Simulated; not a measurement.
# NaNbO3, PBEsol +U: a self-consistent calculation at fixed positions

Program: an electronic-structure code (development build), plane waves with its own PAW datasets. The cell is strained, with displaced atoms. It was generated, and needn't be a real material.

## Input

Lengths are in Å, energies in eV and positions fractional. Keys for the starting density, mixing and convergence are left out.

```yaml
crystal:
  lattice:
    - [3.913014, -0.065194, 0.038535]
    - [-0.065194, 4.004468, -0.074989]
    - [0.038535, -0.074989, 3.825174]
  atoms:
    - { symbol: Na, position: [0.01241, 0.023862, 0.996723], spin: 0.0 }
    - { symbol: Nb, position: [0.497653, 0.495314, 0.49585], spin: 1.0 }
    - { symbol: O, position: [0.510768, 0.499171, 0.987515], spin: 0.0 }
    - { symbol: O, position: [0.974446, 0.498846, 0.479458], spin: 0.0 }
    - { symbol: O, position: [0.485316, 0.995341, 0.502079], spin: 0.0 }
kpoints:
  mp_grid: { grid: [5, 5, 5], shift: [0.5, 0.0, 0.0] }
magnetization:
  spin_polarized: true
scf:
  occupations: { method: fermi_dirac }
  lower_state_search: "off"
hamiltonian:
  pseudopotentials: { kind: paw }
  xc: pbesol
  hubbard:
    projectors: all-electron-ortho-atomic
    sites: [{ species: Nb, l: d, u_eff: 2.22 }]
basis:
  ecutwfc: 420
```

## Result

- Free energy: -7656.2145 eV per cell, -1531.2429 eV per atom (its zero depends on the PAW datasets)
- Energy extrapolated to zero smearing: -7656.2145 eV per cell
- Valence electrons: 40
- k-points at the start of the run: 63
- Spin: collinear, with every site's spin moment under 0.01 μB

Electrons near each atom are the smooth valence density's integral over a sphere (radii in Å: Na 1.40, Nb 1.40, O 0.95). The spheres may overlap, only waves up to 11 Å⁻¹ are summed, and the values aren't ionic charges.

| Atom | Electrons |
|---|---|
| Na 1 | 8.24 |
| Nb 2 | 12.33 |
| O 3 | 5.84 |
| O 4 | 5.80 |
| O 5 | 5.74 |

Eigenvalues of the Hubbard occupation matrices (spin up; spin down):

- Nb 2 4d: 0.28 0.28 0.29 0.35 0.37; 0.28 0.28 0.29 0.35 0.37

Long-wave Fourier components of the smooth valence density, as the integral over the cell of the density times exp(-iG·r), in electrons:

| h k l | d, Å | Re | Im |
|---|---|---|---|
| 0 1 0 | 4.001 | -6.38 | -1.27 |
| 1 0 0 | 3.911 | -6.25 | 0.02 |
| 0 0 1 | 3.823 | -6.03 | -0.25 |
| 1 -1 0 | 2.843 | 8.37 | -0.91 |
| 0 1 -1 | 2.817 | 8.15 | -1.47 |
| 1 0 1 | 2.760 | 8.28 | -1.09 |
| 1 1 0 | 2.752 | 8.05 | -2.70 |
| 0 1 1 | 2.713 | 7.95 | -0.35 |
| 1 0 -1 | 2.708 | 8.00 | 0.22 |
| 1 -1 1 | 2.327 | 11.9 | 1.74 |
| 1 1 -1 | 2.247 | 11.5 | -1.38 |
| 1 -1 -1 | 2.238 | 11.6 | 0.32 |
| 1 1 1 | 2.220 | 11.3 | -0.03 |
| 0 2 0 | 2.000 | 18.0 | -1.09 |

This state isn't known to be the ground state.
